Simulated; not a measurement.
# Pd2LaAl3, PBE: a self-consistent calculation at fixed positions

Program: an electronic-structure code (development build), plane waves with its own PAW datasets. The cell is strained, with displaced atoms. It was generated, and needn't be a real material.

## Input

Lengths are in Å, energies in eV and positions fractional. Keys for the starting density, mixing and convergence are left out.

```yaml
crystal:
  lattice:
    - [5.573908, 0.025563, 0.065766]
    - [-2.764816, 4.824535, -0.023754]
    - [0.050466, 0.008089, 4.325261]
  atoms:
    - { symbol: Pd, position: [0.319742, 0.67333, 0.015922] }
    - { symbol: Pd, position: [0.673952, 0.328187, 0.010903] }
    - { symbol: La, position: [0.999192, 0.006026, 0.991737] }
    - { symbol: Al, position: [0.489799, 0.996686, 0.49195] }
    - { symbol: Al, position: [0.510364, 0.516238, 0.514006] }
    - { symbol: Al, position: [0.014568, 0.516365, 0.508292] }
kpoints:
  mp_grid: { grid: [4, 4, 4], shift: [0.0, 0.0, 0.0] }
magnetization:
  spin_polarized: false
scf:
  occupations: { method: fermi_dirac }
  lower_state_search: "off"
hamiltonian:
  pseudopotentials: { kind: paw }
  xc: pbe
basis:
  ecutwfc: 420
```

## Result

- Free energy: -21813.1265 eV per cell, -3635.5211 eV per atom (its zero depends on the PAW datasets)
- Energy extrapolated to zero smearing: -21813.0502 eV per cell
- Valence electrons: 56
- k-points at the start of the run: 36
- Spin: not polarised

Electrons near each atom are the smooth valence density's integral over a sphere (radii in Å: Pd 1.40, La 1.40, Al 1.40). The spheres may overlap, only waves up to 11 Å⁻¹ are summed, and the values aren't ionic charges.

| Atom | Electrons |
|---|---|
| Pd 1 | 17.40 |
| Pd 2 | 17.35 |
| La 3 | 8.18 |
| Al 4 | 2.18 |
| Al 5 | 2.11 |
| Al 6 | 2.18 |

Long-wave Fourier components of the smooth valence density, as the integral over the cell of the density times exp(-iG·r), in electrons:

| h k l | d, Å | Re | Im |
|---|---|---|---|
| 1 0 0 | 4.848 | -7.85 | -0.38 |
| 0 1 0 | 4.837 | -8.60 | 0.18 |
| 1 -1 0 | 4.810 | -12.2 | -0.16 |
| 0 0 1 | 4.324 | 31.2 | -1.99 |
| 1 0 1 | 3.263 | -6.07 | 1.08 |
| 1 -1 1 | 3.246 | -8.98 | 1.35 |
| 0 1 1 | 3.230 | -6.00 | 0.75 |
| 0 1 -1 | 3.218 | -6.70 | -1.39 |
| 1 0 -1 | 3.192 | -5.36 | -1.24 |
| 1 -1 -1 | 3.187 | -9.51 | -1.69 |
| 1 1 0 | 2.802 | 25.1 | 0.21 |
| 2 -1 0 | 2.786 | 24.6 | 1.21 |
| 1 -2 0 | 2.780 | 24.7 | 0.90 |
| 2 0 0 | 2.424 | -8.81 | -0.46 |

This state isn't known to be the ground state.
